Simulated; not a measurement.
# CuIBi6H3, PBE +U: a self-consistent calculation at fixed positions

Program: an electronic-structure code (development build), plane waves with its own PAW datasets. The cell is a known structure type with other elements put in, at an estimated volume, with no exact symmetry. It was generated, and needn't be a real material.

## Input

Lengths are in Å, energies in eV and positions fractional. Keys for the starting density, mixing and convergence are left out.

```yaml
crystal:
  lattice:
    - [6.09813364, 0.0, 0.0]
    - [2.96777513, 6.04702508, 0.0]
    - [1.66726281, 2.49350669, 6.45360955]
  atoms:
    - { symbol: Cu, position: [0.0, 0.0, 0.0], spin: 1.0 }
    - { symbol: I, position: [0.52212, 0.52248, 0.48254], spin: 0.0 }
    - { symbol: Bi, position: [0.7799, 0.4264, 0.7348], spin: 0.0 }
    - { symbol: Bi, position: [0.5422, 0.89, 0.3179], spin: 0.0 }
    - { symbol: Bi, position: [0.5049, 0.1288, 0.6672], spin: 0.0 }
    - { symbol: H, position: [0.692883, 0.131804, 0.69924], spin: 0.0 }
    - { symbol: Bi, position: [0.271, 0.5785, 0.2407], spin: 0.0 }
    - { symbol: Bi, position: [0.87, 0.3415, 0.2739], spin: 0.0 }
    - { symbol: H, position: [0.938767, 0.269294, 0.44834], spin: 0.0 }
    - { symbol: Bi, position: [0.1726, 0.6679, 0.7013], spin: 0.0 }
    - { symbol: H, position: [0.208726, 0.547688, 0.885459], spin: 0.0 }
kpoints:
  mp_grid: { grid: [4, 3, 3], shift: [0.5, 0.5, 0.0] }
magnetization:
  spin_polarized: true
scf:
  occupations: { method: fermi_dirac }
  lower_state_search: "off"
hamiltonian:
  pseudopotentials: { kind: paw }
  xc: pbe
  hubbard:
    projectors: all-electron-ortho-atomic
    sites: [{ species: Cu, l: d, u_eff: 4.5 }]
basis:
  ecutwfc: 420
```

## Result

- Free energy: -88526.0069 eV per cell, -8047.8188 eV per atom (its zero depends on the PAW datasets)
- Energy extrapolated to zero smearing: -88525.9241 eV per cell
- Valence electrons: 129
- k-points at the start of the run: 18
- Spin: collinear, with every site's spin moment under 0.01 μB

Electrons near each atom are the smooth valence density's integral over a sphere (radii in Å: Cu 1.40, I 1.40, Bi 1.40, H 0.66). The spheres may overlap, only waves up to 11 Å⁻¹ are summed, and the values aren't ionic charges.

| Atom | Electrons |
|---|---|
| Cu 1 | 18.33 |
| I 2 | 16.66 |
| Bi 3 | 13.20 |
| Bi 4 | 13.16 |
| Bi 5 | 13.62 |
| H 6 | 1.22 |
| Bi 7 | 13.17 |
| Bi 8 | 13.62 |
| H 9 | 1.21 |
| Bi 10 | 13.65 |
| H 11 | 1.19 |

Eigenvalues of the Hubbard occupation matrices (spin up; spin down):

- Cu 1 3d: 0.97 0.99 0.99 0.99 1.00; 0.97 0.99 0.99 0.99 1.00

Long-wave Fourier components of the smooth valence density, as its integral over the cell times exp(-iG·r), in electrons:

| h k l | d, Å | Re | Im |
|---|---|---|---|
| 0 0 1 | 6.454 | -15.2 | -1.50 |
| 0 1 0 | 5.641 | -13.4 | 0.41 |
| 1 0 0 | 5.464 | -4.91 | 3.78 |
| 0 1 1 | 5.297 | 31.4 | 0.61 |
| 1 1 0 | 5.016 | 31.5 | -2.45 |
| 1 1 1 | 4.971 | -3.75 | 4.23 |
| 1 0 1 | 4.303 | 33.4 | -2.06 |
| 1 0 -1 | 4.049 | 36.2 | -5.93 |
| 0 1 -1 | 3.646 | 18.0 | -1.25 |
| 1 1 -1 | 3.389 | 19.8 | 1.48 |
| 0 1 2 | 3.373 | 16.4 | 1.42 |
| 1 1 2 | 3.348 | 35.4 | -3.39 |
| 1 2 1 | 3.337 | 8.75 | 0.39 |
| 1 -1 0 | 3.331 | -12.2 | 5.46 |

This state isn't known to be the ground state.
